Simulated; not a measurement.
# Ru4NiB2S7Se, r2SCAN: a self-consistent calculation at fixed positions

Program: an electronic-structure code (development build), plane waves with its own PAW datasets. The cell is a crystal's, with a point defect. It was generated, and needn't be a real material.

## Input

Lengths are in Å, energies in eV and positions fractional. Keys for the starting density, mixing and convergence are left out.

```yaml
crystal:
  lattice:
    - [0.002443, 5.389779, 0.000277]
    - [5.868344, -2.692234, -0.004925]
    - [1.26471, 0.000148, -8.225759]
  atoms:
    - { symbol: Ru, position: [0.73646, 0.434779, 0.845512] }
    - { symbol: Ru, position: [0.269499, 0.590379, 0.146935] }
    - { symbol: Ni, position: [0.028052, 0.002318, 0.018159] }
    - { symbol: Ru, position: [0.12243, 0.253292, 0.561488] }
    - { symbol: Ru, position: [0.877906, 0.716451, 0.43079] }
    - { symbol: B, position: [0.419626, 0.841046, 0.73915] }
    - { symbol: B, position: [0.564984, 0.157188, 0.272597] }
    - { symbol: S, position: [0.062322, 0.541876, 0.639665] }
    - { symbol: S, position: [0.467364, 0.417524, 0.365069] }
    - { symbol: S, position: [0.317961, 0.118432, 0.775808] }
    - { symbol: S, position: [0.252868, 0.897382, 0.219884] }
    - { symbol: S, position: [0.599103, 0.73565, 0.931894] }
    - { symbol: S, position: [0.916338, 0.302999, 0.103619] }
    - { symbol: S, position: [0.726994, 0.005975, 0.493482] }
    - { symbol: Se, position: [0.799042, 0.522564, 0.163495] }
kpoints:
  mp_grid: { grid: [4, 3, 3], shift: [0.5, 0.5, 0.0] }
magnetization:
  spin_polarized: false
scf:
  occupations: { method: fermi_dirac, width: 0.101 }
  lower_state_search: "off"
hamiltonian:
  pseudopotentials: { kind: paw }
  xc: r2scan
total_charge: -2
basis:
  ecutwfc: 500
```

## Result

- Free energy: -41510.7453 eV per cell, -2767.3830 eV per atom (its zero depends on the PAW datasets)
- Energy extrapolated to zero smearing: -41510.5648 eV per cell
- Valence electrons: 148
- k-points at the start of the run: 18
- Spin: not polarised

Electrons near each atom are the smooth valence density's integral over a sphere (radii in Å: Ru 1.40, Ni 1.38, B 1.15, S 1.32, Se 1.40). The spheres may overlap, only waves up to 11 Å⁻¹ are summed, and the values aren't ionic charges.

| Atom | Electrons |
|---|---|
| Ru 1 | 15.18 |
| Ru 2 | 15.87 |
| Ni 3 | 17.64 |
| Ru 4 | 15.63 |
| Ru 5 | 15.26 |
| B 6 | 2.43 |
| B 7 | 2.81 |
| S 8 | 5.71 |
| S 9 | 5.79 |
| S 10 | 5.51 |
| S 11 | 5.86 |
| S 12 | 5.58 |
| S 13 | 6.35 |
| S 14 | 5.52 |
| Se 15 | 16.15 |

Long-wave Fourier components of the smooth valence density, as its integral over the cell times exp(-iG·r), in electrons:

| h k l | d, Å | Re | Im |
|---|---|---|---|
| 0 0 1 | 8.225 | 13.1 | -16.1 |
| 0 1 0 | 5.801 | -21.0 | 2.01 |
| 0 1 1 | 5.123 | 15.7 | 13.8 |
| 1 0 0 | 4.890 | 29.6 | 8.03 |
| 1 -1 0 | 4.886 | 13.2 | -16.1 |
| 0 1 -1 | 4.432 | -17.5 | -4.97 |
| 1 0 1 | 4.327 | -0.47 | -1.05 |
| 1 -1 -1 | 4.325 | -1.65 | -9.67 |
| 0 0 2 | 4.112 | 13.2 | -14.6 |
| 1 0 -1 | 4.089 | 0.89 | 7.39 |
| 1 -1 1 | 4.087 | -6.45 | -5.38 |
| 0 1 2 | 3.626 | 15.9 | 6.03 |
| 1 0 2 | 3.252 | 2.83 | -14.5 |
| 1 -1 -2 | 3.251 | 7.65 | 4.57 |

This state isn't known to be the ground state.
